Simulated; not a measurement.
# Cr3AlB4, a composed functional: a self-consistent calculation at fixed positions

Program: an electronic-structure code (development build), plane waves with its own PAW datasets. The cell is strained, with displaced atoms. It was generated, and needn't be a real material.

## Input

Lengths are in Å, energies in eV and positions fractional. Keys for the starting density, mixing and convergence are left out.

```yaml
crystal:
  lattice:
    - [3.071083, 0.007585, -0.030373]
    - [0.007642, 3.054212, 0.016748]
    - [-0.082765, 0.045296, 8.225785]
  atoms:
    - { symbol: Cr, position: [0.465401, 0.97492, 0.996949] }
    - { symbol: Cr, position: [0.006101, 0.99024, 0.305525] }
    - { symbol: Cr, position: [0.086038, 0.994668, 0.699848] }
    - { symbol: Al, position: [0.451203, 0.521442, 0.491867] }
    - { symbol: B, position: [0.003568, 0.445774, 0.12333] }
    - { symbol: B, position: [0.974715, 0.490077, 0.911245] }
    - { symbol: B, position: [0.521634, 0.499624, 0.231432] }
    - { symbol: B, position: [0.505913, 0.49581, 0.782377] }
kpoints:
  mp_grid: { grid: [6, 6, 3], shift: [0.5, 0.5, 0.0] }
magnetization:
  spin_polarized: false
scf:
  occupations: { method: fermi_dirac }
  lower_state_search: "off"
hamiltonian:
  pseudopotentials: { kind: paw }
  xc: { exchange: slater, correlation: lda }
basis:
  ecutwfc: 420
```

## Result

- Free energy: -11082.9748 eV per cell, -1385.3719 eV per atom (its zero depends on the PAW datasets)
- Energy extrapolated to zero smearing: -11082.8825 eV per cell
- Valence electrons: 57
- k-points at the start of the run: 54
- Spin: not polarised

Electrons near each atom are the smooth valence density's integral over a sphere (radii in Å: Cr 1.40, Al 1.40, B 1.15). The spheres may overlap, only waves up to 11 Å⁻¹ are summed, and the values aren't ionic charges.

| Atom | Electrons |
|---|---|
| Cr 1 | 13.85 |
| Cr 2 | 14.00 |
| Cr 3 | 13.80 |
| Al 4 | 2.50 |
| B 5 | 3.41 |
| B 6 | 3.27 |
| B 7 | 3.24 |
| B 8 | 3.15 |

Long-wave Fourier components of the smooth valence density, as its integral over the cell times exp(-iG·r), in electrons:

| h k l | d, Å | Re | Im |
|---|---|---|---|
| 0 0 1 | 8.224 | 7.19 | -0.22 |
| 0 0 2 | 4.112 | -8.06 | 1.28 |
| 1 0 0 | 3.071 | 7.89 | -7.18 |
| 0 1 0 | 3.054 | 22.3 | 1.88 |
| 1 0 -1 | 2.896 | -16.7 | 1.54 |
| 0 1 1 | 2.873 | 1.07 | 1.19 |
| 1 0 1 | 2.858 | -8.14 | -1.59 |
| 0 1 -1 | 2.853 | 1.14 | 0.19 |
| 0 0 3 | 2.741 | 21.2 | 0.20 |
| 1 0 -2 | 2.484 | -15.2 | 1.23 |
| 0 1 2 | 2.465 | -3.98 | 1.32 |
| 0 1 -2 | 2.439 | -2.98 | 0.08 |
| 1 0 2 | 2.437 | -19.6 | 2.19 |
| 1 1 0 | 2.171 | 6.71 | -6.48 |

This state isn't known to be the ground state.
